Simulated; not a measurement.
# Ba2Hg4Ge4, r2SCAN: a self-consistent calculation at fixed positions

Program: an electronic-structure code (development build), plane waves with its own PAW datasets. The cell is a known structure type with other elements put in, at an estimated volume, with no exact symmetry. It was generated, and needn't be a real material.

## Input

Lengths are in Å, energies in eV and positions fractional. Keys for the starting density, mixing and convergence are left out.

```yaml
crystal:
  lattice:
    - [4.75694628, -0.00327811, -0.0016765]
    - [-0.00327811, 4.75680649, 0.00827966]
    - [-0.00392116, 0.01936714, 11.09485929]
  atoms:
    - { symbol: Ba, position: [0.238802, 0.254534, 0.74865] }
    - { symbol: Ba, position: [0.746193, 0.744755, 0.250899] }
    - { symbol: Hg, position: [0.246852, 0.245151, 0.134436] }
    - { symbol: Hg, position: [0.750907, 0.751735, 0.868173] }
    - { symbol: Hg, position: [0.749184, 0.242947, 0.497468] }
    - { symbol: Hg, position: [0.2497, 0.752989, 0.503066] }
    - { symbol: Ge, position: [0.251215, 0.248144, 0.378523] }
    - { symbol: Ge, position: [0.757443, 0.750233, 0.621567] }
    - { symbol: Ge, position: [0.741425, 0.243783, 0.003002] }
    - { symbol: Ge, position: [0.246596, 0.757757, 0.998871] }
kpoints:
  mp_grid: { grid: [4, 4, 2], shift: [0.0, 0.5, 0.0] }
magnetization:
  spin_polarized: false
scf:
  occupations: { method: methfessel_paxton, width: 0.0724 }
  lower_state_search: "off"
hamiltonian:
  pseudopotentials: { kind: paw }
  xc: r2scan
basis:
  ecutwfc: 500
```

## Result

- Free energy: -84454.9759 eV per cell, -8445.4976 eV per atom (its zero depends on the PAW datasets)
- Energy extrapolated to zero smearing: -84454.9755 eV per cell
- Valence electrons: 156
- k-points at the start of the run: 16
- Spin: not polarised

Electrons near each atom are the smooth valence density's integral over a sphere (radii in Å: Ba 1.40, Hg 1.40, Ge 1.40). The spheres may overlap, only waves up to 11 Å⁻¹ are summed, and the values aren't ionic charges.

| Atom | Electrons |
|---|---|
| Ba 1 | 7.37 |
| Ba 2 | 7.38 |
| Hg 3 | 18.71 |
| Hg 4 | 18.70 |
| Hg 5 | 18.73 |
| Hg 6 | 18.73 |
| Ge 7 | 12.94 |
| Ge 8 | 12.93 |
| Ge 9 | 12.77 |
| Ge 10 | 12.77 |

Long-wave Fourier components of the smooth valence density, as its integral over the cell times exp(-iG·r), in electrons:

| h k l | d, Å | Re | Im |
|---|---|---|---|
| 0 0 1 | 11.095 | -5.31 | -0.30 |
| 0 0 2 | 5.547 | 42.7 | -0.39 |
| 1 0 0 | 4.757 | 0.73 | -0.01 |
| 0 1 0 | 4.757 | 2.51 | 0.02 |
| 0 1 1 | 4.377 | -28.6 | -0.10 |
| 1 0 -1 | 4.373 | 26.9 | -0.61 |
| 1 0 1 | 4.371 | -27.7 | 1.03 |
| 0 1 -1 | 4.366 | 29.3 | 0.50 |
| 0 0 3 | 3.698 | -16.5 | 0.33 |
| 0 1 2 | 3.617 | -4.78 | 0.30 |
| 1 0 -2 | 3.612 | 7.13 | 1.19 |
| 1 0 2 | 3.610 | -8.37 | -0.34 |
| 0 1 -2 | 3.605 | 8.84 | 0.63 |
| 1 -1 0 | 3.366 | 8.07 | -0.99 |

This state isn't known to be the ground state.
